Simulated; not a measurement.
# Rb2Br6W, a composed functional: a self-consistent calculation at fixed positions

Program: an electronic-structure code (development build), plane waves with its own PAW datasets. The cell is strained, with displaced atoms. It was generated, and needn't be a real material.

## Input

Lengths are in Å, energies in eV and positions fractional. Keys for the starting density, mixing and convergence are left out.

```yaml
crystal:
  lattice:
    - [0.020469, 5.448011, 4.951338]
    - [5.316224, 0.06535, 4.906457]
    - [5.369148, 5.456055, 0.012425]
  atoms:
    - { symbol: Rb, position: [0.242511, 0.258833, 0.255066] }
    - { symbol: Rb, position: [0.760842, 0.754113, 0.735971] }
    - { symbol: Br, position: [0.747864, 0.250179, 0.23697] }
    - { symbol: Br, position: [0.257942, 0.763505, 0.215484] }
    - { symbol: Br, position: [0.245211, 0.754054, 0.766408] }
    - { symbol: Br, position: [0.737789, 0.252648, 0.76464] }
    - { symbol: Br, position: [0.229093, 0.236481, 0.768182] }
    - { symbol: Br, position: [0.774769, 0.749988, 0.229744] }
    - { symbol: W, position: [0.985552, 0.993741, 0.991636] }
kpoints:
  mp_grid: { grid: [3, 3, 3], shift: [0.0, 0.5, 0.0] }
magnetization:
  spin_polarized: false
scf:
  occupations: { method: gaussian, width: 0.2972 }
  lower_state_search: "off"
hamiltonian:
  pseudopotentials: { kind: paw }
  xc: { exchange: pbe, correlation: none }
basis:
  ecutwfc: 420
```

## Result

- Free energy: -33124.8354 eV per cell, -3680.5373 eV per atom (its zero depends on the PAW datasets)
- Energy extrapolated to zero smearing: -33124.6533 eV per cell
- Valence electrons: 74
- k-points at the start of the run: 14
- Spin: not polarised

Electrons near each atom are the smooth valence density's integral over a sphere (radii in Å: Rb 1.40, Br 1.40, W 1.40). The spheres may overlap, only waves up to 11 Å⁻¹ are summed, and the values aren't ionic charges.

| Atom | Electrons |
|---|---|
| Rb 1 | 7.43 |
| Rb 2 | 7.43 |
| Br 3 | 6.09 |
| Br 4 | 6.09 |
| Br 5 | 6.16 |
| Br 6 | 6.11 |
| Br 7 | 6.20 |
| Br 8 | 6.31 |
| W 9 | 12.49 |

Long-wave Fourier components of the smooth valence density, as its integral over the cell times exp(-iG·r), in electrons:

| h k l | d, Å | Re | Im |
|---|---|---|---|
| 1 1 1 | 6.052 | 14.1 | 1.98 |
| 0 0 1 | 6.033 | 14.8 | 0.67 |
| 1 0 0 | 6.027 | 13.3 | 0.94 |
| 0 1 0 | 5.955 | 12.3 | 0.39 |
| 1 0 1 | 5.419 | 8.18 | 0.61 |
| 0 1 1 | 5.332 | 8.13 | 2.08 |
| 1 1 0 | 4.922 | 8.16 | 1.46 |
| 1 1 2 | 3.827 | 11.5 | 1.94 |
| 1 -1 0 | 3.775 | 11.2 | -0.44 |
| 2 1 1 | 3.664 | 11.1 | 1.72 |
| 1 0 -1 | 3.628 | 11.2 | -0.53 |
| 0 1 -1 | 3.623 | 11.4 | -0.24 |
| 1 2 1 | 3.605 | 11.0 | 0.62 |
| 2 1 2 | 3.253 | 8.08 | 2.48 |

This state isn't known to be the ground state.
